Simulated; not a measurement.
# Sr4Mn2O8, PBE +U: a self-consistent calculation at fixed positions

Program: an electronic-structure code (development build), plane waves with its own PAW datasets. The cell matches entry 1008125 of the Crystallography Open Database, at 1.021 times its volume per atom.

## Input

Lengths are in Å, energies in eV and positions fractional. Keys for the starting density, mixing and convergence are left out.

```yaml
crystal:
  lattice:
    - [-3.81299907, 3.81299907, 12.58178939]
    - [1.90649954, -1.90649954, 6.2908947]
    - [1.90649954, 1.90649954, -6.2908947]
  atoms:
    - { symbol: Sr, position: [0.178, 0.356, 0.0] }
    - { symbol: Sr, position: [0.678, 0.356, 0.0] }
    - { symbol: Sr, position: [0.322, 0.644, 0.0] }
    - { symbol: Sr, position: [0.822, 0.644, 0.0] }
    - { symbol: Mn, position: [0.0, 0.0, 0.0], spin: 4.5 }
    - { symbol: Mn, position: [0.5, 0.0, 0.0], spin: -4.5 }
    - { symbol: O, position: [0.25, 0.0, 0.5] }
    - { symbol: O, position: [0.75, 0.0, 0.5] }
    - { symbol: O, position: [0.0, 0.5, 0.5] }
    - { symbol: O, position: [0.5, 0.5, 0.5] }
    - { symbol: O, position: [0.0785, 0.157, 0.0] }
    - { symbol: O, position: [0.5785, 0.157, 0.0] }
    - { symbol: O, position: [0.4215, 0.843, 0.0] }
    - { symbol: O, position: [0.9215, 0.843, 0.0] }
kpoints:
  mp_grid: { grid: [3, 5, 7], shift: [0.0, 0.5, 0.0] }
magnetization:
  spin_polarized: true
scf:
  occupations: { method: fermi_dirac }
hamiltonian:
  pseudopotentials: { kind: paw }
  xc: pbe
  hubbard: { projectors: atomic, sites: [{ species: Mn, l: d, u_eff: 1.24 }] }
basis:
  ecutwfc: 420
```

## Result

- Free energy: -26526.6450 eV per cell, -1894.7604 eV per atom (its zero depends on the PAW datasets)
- Energy extrapolated to zero smearing: -26526.6342 eV per cell
- Valence electrons: 118
- k-points at the start of the run: 53
- Spin: collinear
- Total spin moment of the cell: about 0.0 μB

Electrons near each atom are the smooth valence density's integral over a sphere (radii in Å: Sr 1.40, Mn 1.40, O 0.95). The spheres may overlap, only waves up to 11 Å⁻¹ are summed, and the values aren't ionic charges. The spin moments are the program's own, from other spheres that don't overlap.

| Atom | Electrons | Spin moment, μB |
|---|---|---|
| Sr 1 | 8.12 | 0.00 |
| Sr 2 | 8.12 | 0.00 |
| Sr 3 | 8.12 | 0.00 |
| Sr 4 | 8.12 | 0.00 |
| Mn 5 | 15.60 | 2.42 |
| Mn 6 | 15.60 | -2.42 |
| O 7 | 5.73 | 0.00 |
| O 8 | 5.73 | 0.00 |
| O 9 | 5.74 | 0.06 |
| O 10 | 5.74 | -0.06 |
| O 11 | 5.63 | 0.00 |
| O 12 | 5.63 | 0.00 |
| O 13 | 5.63 | 0.00 |
| O 14 | 5.63 | 0.00 |

Long-wave Fourier components of the smooth valence density, as its integral over the cell times exp(-iG·r), in electrons:

| h k l | d, Å | Re | Im |
|---|---|---|---|
| 2 1 -1 | 6.291 | 33.1 | 0.00 |
| 2 0 -1 | 3.649 | 19.5 | 0.00 |
| 0 1 0 | 3.649 | 19.5 | 0.00 |
| 0 1 -1 | 3.649 | 19.5 | 0.00 |
| 2 0 0 | 3.649 | 19.5 | 0.00 |
| 4 2 -2 | 3.145 | 8.74 | 0.00 |
| 2 2 -2 | 2.821 | 18.1 | 0.00 |
| 4 1 -2 | 2.821 | 18.1 | 0.00 |
| 2 2 -1 | 2.821 | 18.1 | 0.00 |
| 4 1 -1 | 2.821 | 18.1 | 0.00 |
| 0 0 1 | 2.696 | 35.4 | 0.00 |
| 2 -1 0 | 2.696 | 35.4 | 0.00 |
| 2 1 -2 | 2.478 | -7.23 | 0.00 |
| 0 2 -1 | 2.478 | -7.23 | 0.00 |

This state isn't known to be the ground state.
